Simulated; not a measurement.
# Y8, PBE0: a self-consistent calculation at fixed positions

Program: an electronic-structure code (development build), plane waves with its own PAW datasets. The cell is strained, with displaced atoms. It was generated, and needn't be a real material.

## Input

Lengths are in Å, energies in eV and positions fractional. Keys for the starting density, mixing and convergence are left out.

```yaml
crystal:
  lattice:
    - [3.772251, 0.028788, -5.818189]
    - [-3.737628, 6.186046, -0.0096]
    - [3.635491, -0.067767, 5.732034]
  atoms:
    - { symbol: "Y", position: [0.071489, 0.350395, 0.289883] }
    - { symbol: "Y", position: [0.016351, 0.827134, 0.264358] }
    - { symbol: "Y", position: [0.531992, 0.318644, 0.778121] }
    - { symbol: "Y", position: [0.495526, 0.822214, 0.812055] }
    - { symbol: "Y", position: [0.488421, 0.161073, 0.212688] }
    - { symbol: "Y", position: [0.423838, 0.646342, 0.211502] }
    - { symbol: "Y", position: [0.950716, 0.146386, 0.689934] }
    - { symbol: "Y", position: [0.904193, 0.621917, 0.670175] }
kpoints:
  mp_grid: { grid: [2, 2, 2], shift: [0, 0, 0] }
magnetization:
  spin_polarized: false
scf:
  occupations: { method: cold, width: 0.0155 }
hamiltonian:
  pseudopotentials: { kind: paw }
  xc: pbe0
basis:
  ecutwfc: 420
```

## Result

The hybrid ran on the mesh above. Its free energy and density were then corrected to a 3×3×4 mesh, by adding the change that a PBE run showed between the two meshes.

- Free energy: -30805.7168 eV per cell, -3850.7146 eV per atom (its zero depends on the PAW datasets)
- Valence electrons: 88
- k-points at the start of the run: 8
- Spin: not polarised

Electrons near each atom are the smooth valence density's integral over a sphere (radii in Å: Y 1.40). The spheres may overlap, only waves up to 11 Å⁻¹ are summed, and the values aren't ionic charges.

| Atom | Electrons |
|---|---|
| Y 1 | 8.83 |
| Y 2 | 8.76 |
| Y 3 | 8.78 |
| Y 4 | 8.81 |
| Y 5 | 8.85 |
| Y 6 | 8.82 |
| Y 7 | 8.76 |
| Y 8 | 8.81 |

Long-wave Fourier components of the smooth valence density, as its integral over the cell times exp(-iG·r), in electrons:

| h k l | d, Å | Re | Im |
|---|---|---|---|
| 0 1 0 | 6.166 | -2.67 | -0.82 |
| 1 0 -1 | 5.773 | -0.55 | -0.51 |
| 1 -1 0 | 5.612 | -1.81 | 0.27 |
| 1 0 0 | 5.611 | -1.70 | -0.26 |
| 0 1 -1 | 5.557 | 0.52 | 1.33 |
| 0 0 1 | 5.476 | -1.33 | -1.66 |
| 1 1 -1 | 4.251 | -5.96 | -0.29 |
| 1 -1 -1 | 4.179 | -3.26 | 1.01 |
| 1 -1 1 | 3.703 | 0.29 | 1.17 |
| 0 2 -1 | 3.450 | -3.18 | 2.39 |
| 1 -2 0 | 3.443 | 0.84 | 0.12 |
| 1 1 0 | 3.443 | 0.05 | 1.31 |
| 0 1 1 | 3.392 | 3.15 | 2.20 |
| 2 0 -1 | 3.330 | 6.99 | -0.44 |

This state isn't known to be the ground state.
